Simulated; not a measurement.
# PdCo4Rb2, HSE06: a self-consistent calculation at fixed positions

Program: an electronic-structure code (development build), plane waves with its own PAW datasets. The cell is a known structure type with other elements put in, at an estimated volume. It was generated, and needn't be a real material.

## Input

Lengths are in Å, energies in eV and positions fractional. Keys for the starting density, mixing and convergence are left out.

```yaml
crystal:
  lattice:
    - [6.814397, 0.0, 0.0]
    - [0.0, 6.814397, 0.0]
    - [0.0, 0.0, 4.073607]
  atoms:
    - { symbol: Pd, position: [0.0, 0.0, 0.0] }
    - { symbol: Co, position: [0.2278, 0.2278, 0.0] }
    - { symbol: Co, position: [0.7722, 0.2278, 0.0] }
    - { symbol: Co, position: [0.7722, 0.7722, 0.0] }
    - { symbol: Co, position: [0.2278, 0.7722, 0.0] }
    - { symbol: Rb, position: [0.0, 0.5, 0.5] }
    - { symbol: Rb, position: [0.5, 0.0, 0.5] }
kpoints:
  mp_grid: { grid: [2, 2, 3], shift: [0, 0, 0] }
magnetization:
  spin_polarized: false
scf:
  occupations: { method: fermi_dirac, width: 0.0213 }
hamiltonian:
  pseudopotentials: { kind: paw }
  xc: hse06
basis:
  ecutwfc: 420
```

## Result

The hybrid ran on the mesh above. Its free energy and density were then corrected to a 3×3×5 mesh, by adding the change that a PBE run showed between the two meshes.

- Free energy: -33993.0108 eV per cell, -4856.1444 eV per atom (its zero depends on the PAW datasets)
- Valence electrons: 104
- k-points at the start of the run: 6
- Spin: not polarised

Electrons near each atom are the smooth valence density's integral over a sphere (radii in Å: Pd 1.40, Co 1.39, Rb 1.40). The spheres may overlap, only waves up to 11 Å⁻¹ are summed, and the values aren't ionic charges.

| Atom | Electrons |
|---|---|
| Pd 1 | 17.79 |
| Co 2 | 16.39 |
| Co 3 | 16.39 |
| Co 4 | 16.39 |
| Co 5 | 16.39 |
| Rb 6 | 7.60 |
| Rb 7 | 7.60 |

Long-wave Fourier components of the smooth valence density, as its integral over the cell times exp(-iG·r), in electrons:

| h k l | d, Å | Re | Im |
|---|---|---|---|
| 0 1 0 | 6.814 | 25.4 | 0.00 |
| 1 0 0 | 6.814 | 25.4 | 0.00 |
| 1 1 0 | 4.819 | 3.53 | 0.00 |
| 1 -1 0 | 4.819 | 3.53 | 0.00 |
| 0 0 1 | 4.074 | 59.9 | 0.00 |
| 0 1 1 | 3.497 | 20.5 | 0.00 |
| 0 1 -1 | 3.497 | 20.5 | 0.00 |
| 1 0 1 | 3.497 | 20.5 | 0.00 |
| 1 0 -1 | 3.497 | 20.5 | 0.00 |
| 0 2 0 | 3.407 | -28.9 | 0.00 |
| 2 0 0 | 3.407 | -28.9 | 0.00 |
| 1 1 1 | 3.111 | 21.5 | 0.00 |
| 1 1 -1 | 3.111 | 21.5 | 0.00 |
| 1 -1 1 | 3.111 | 21.5 | 0.00 |

This state isn't known to be the ground state.
